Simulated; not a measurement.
# Au7Ta2Cs4, a composed functional: a self-consistent calculation at fixed positions

Program: an electronic-structure code (development build), plane waves with its own PAW datasets. The cell is a known structure type with other elements put in, then strained and with its atoms displaced. It was generated, and needn't be a real material.

## Input

Lengths are in Å, energies in eV and positions fractional. Keys for the starting density, mixing and convergence are left out.

```yaml
crystal:
  lattice:
    - [6.818062, -0.004159, 0.001959]
    - [-3.412633, 5.915958, 0.005194]
    - [-3.407443, 1.983518, 9.715796]
  atoms:
    - { symbol: Au, position: [0.771707, 0.221373, 0.772346] }
    - { symbol: Au, position: [0.804043, 0.821479, 0.78149] }
    - { symbol: Au, position: [0.206412, 0.230697, 0.771952] }
    - { symbol: Au, position: [0.208804, 0.772787, 0.22834] }
    - { symbol: Au, position: [0.823592, 0.821768, 0.23141] }
    - { symbol: Au, position: [0.219288, 0.206523, 0.22513] }
    - { symbol: Au, position: [0.991705, 0.997461, 0.005623] }
    - { symbol: Ta, position: [0.447572, 0.554727, 0.357316] }
    - { symbol: Ta, position: [0.546291, 0.45062, 0.649388] }
    - { symbol: Cs, position: [0.182494, 0.809177, 0.557162] }
    - { symbol: Cs, position: [0.802103, 0.186704, 0.435591] }
    - { symbol: Cs, position: [0.291949, 0.689109, 0.941502] }
    - { symbol: Cs, position: [0.698655, 0.346125, 0.052984] }
kpoints:
  mp_grid: { grid: [3, 3, 2], shift: [0.5, 0.5, 0.0] }
magnetization:
  spin_polarized: false
scf:
  occupations: { method: cold, width: 0.1577 }
  lower_state_search: "off"
hamiltonian:
  pseudopotentials: { kind: paw }
  xc:
    exchange: { pbe: { weight: 1.0, kappa: 0.527, mu: 0.2288 } }
    correlation: lda
basis:
  ecutwfc: 420
```

## Result

- Free energy: -135661.3635 eV per cell, -10435.4895 eV per atom (its zero depends on the PAW datasets)
- Energy extrapolated to zero smearing: -135661.3649 eV per cell
- Valence electrons: 195
- k-points at the start of the run: 10
- Spin: not polarised

Electrons near each atom are the smooth valence density's integral over a sphere (radii in Å: Au 1.40, Ta 1.40, Cs 1.40). The spheres may overlap, only waves up to 11 Å⁻¹ are summed, and the values aren't ionic charges.

| Atom | Electrons |
|---|---|
| Au 1 | 17.96 |
| Au 2 | 17.94 |
| Au 3 | 17.95 |
| Au 4 | 17.97 |
| Au 5 | 17.97 |
| Au 6 | 17.96 |
| Au 7 | 17.99 |
| Ta 8 | 11.11 |
| Ta 9 | 11.17 |
| Cs 10 | 6.71 |
| Cs 11 | 6.71 |
| Cs 12 | 6.71 |
| Cs 13 | 6.72 |

Long-wave Fourier components of the smooth valence density, as its integral over the cell times exp(-iG·r), in electrons:

| h k l | d, Å | Re | Im |
|---|---|---|---|
| 0 0 1 | 9.715 | 19.5 | -0.60 |
| 0 1 0 | 5.793 | 21.4 | -1.12 |
| 1 -1 -1 | 5.793 | 19.1 | 0.62 |
| 1 0 0 | 5.788 | 24.3 | -0.76 |
| 0 1 1 | 5.484 | 52.2 | -2.47 |
| 1 -1 0 | 5.476 | 49.8 | 1.11 |
| 1 0 -1 | 5.469 | 53.6 | 4.56 |
| 0 0 2 | 4.857 | -62.5 | 1.77 |
| 1 -1 -2 | 4.591 | -5.23 | -0.69 |
| 1 0 1 | 4.590 | -4.51 | -1.93 |
| 0 1 -1 | 4.587 | -7.15 | 2.71 |
| 0 1 2 | 4.156 | -3.32 | 3.16 |
| 1 -1 1 | 4.149 | 4.37 | -1.36 |
| 1 0 -2 | 4.145 | 2.17 | 3.08 |

This state isn't known to be the ground state.
